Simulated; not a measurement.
# Ge2Ba2, PBE: a self-consistent calculation at fixed positions

Program: an electronic-structure code (development build), plane waves with its own PAW datasets. The cell is a known structure type with other elements put in, at an estimated volume. It was generated, and needn't be a real material.

## Input

Lengths are in Å, energies in eV and positions fractional. Keys for the starting density, mixing and convergence are left out.

```yaml
crystal:
  lattice:
    - [5.048214, 0.0, 0.0]
    - [2.524107, -6.00922, 0.0]
    - [0.0, 0.0, -4.097914]
  atoms:
    - { symbol: Ge, position: [0.558, 0.884, 0.25] }
    - { symbol: Ge, position: [0.442, 0.116, 0.75] }
    - { symbol: Ba, position: [0.858, 0.284, 0.25] }
    - { symbol: Ba, position: [0.142, 0.716, 0.75] }
kpoints:
  mp_grid: { grid: [4, 3, 5], shift: [0.5, 0.0, 0.5] }
magnetization:
  spin_polarized: false
scf:
  occupations: { method: methfessel_paxton, width: 0.088 }
  lower_state_search: "off"
hamiltonian:
  pseudopotentials: { kind: paw }
  xc: pbe
basis:
  ecutwfc: 420
```

## Result

- Free energy: -20491.3443 eV per cell, -5122.8361 eV per atom (its zero depends on the PAW datasets)
- Energy extrapolated to zero smearing: -20491.3447 eV per cell
- Valence electrons: 48
- k-points at the start of the run: 18
- Spin: not polarised

Electrons near each atom are the smooth valence density's integral over a sphere (radii in Å: Ge 1.40, Ba 1.40). The spheres may overlap, only waves up to 11 Å⁻¹ are summed, and the values aren't ionic charges.

| Atom | Electrons |
|---|---|
| Ge 1 | 13.01 |
| Ge 2 | 13.01 |
| Ba 3 | 7.43 |
| Ba 4 | 7.43 |

Long-wave Fourier components of the smooth valence density, as its integral over the cell times exp(-iG·r), in electrons:

| h k l | d, Å | Re | Im |
|---|---|---|---|
| 0 1 0 | 6.009 | 15.8 | 0.00 |
| 1 0 0 | 4.654 | -14.4 | 0.00 |
| 1 1 0 | 4.654 | -14.4 | 0.00 |
| 0 1 1 | 3.386 | 5.89 | 0.00 |
| 0 1 -1 | 3.386 | -5.89 | 0.00 |
| 1 2 0 | 3.138 | -15.7 | 0.00 |
| 1 -1 0 | 3.138 | -15.7 | 0.00 |
| 1 0 1 | 3.076 | 12.7 | 0.00 |
| 1 0 -1 | 3.076 | -12.7 | 0.00 |
| 1 1 1 | 3.076 | -12.7 | 0.00 |
| 1 1 -1 | 3.076 | 12.7 | 0.00 |
| 0 2 0 | 3.005 | -4.37 | 0.00 |
| 2 1 0 | 2.524 | 21.7 | 0.00 |
| 1 2 1 | 2.491 | -17.1 | 0.00 |

This state isn't known to be the ground state.
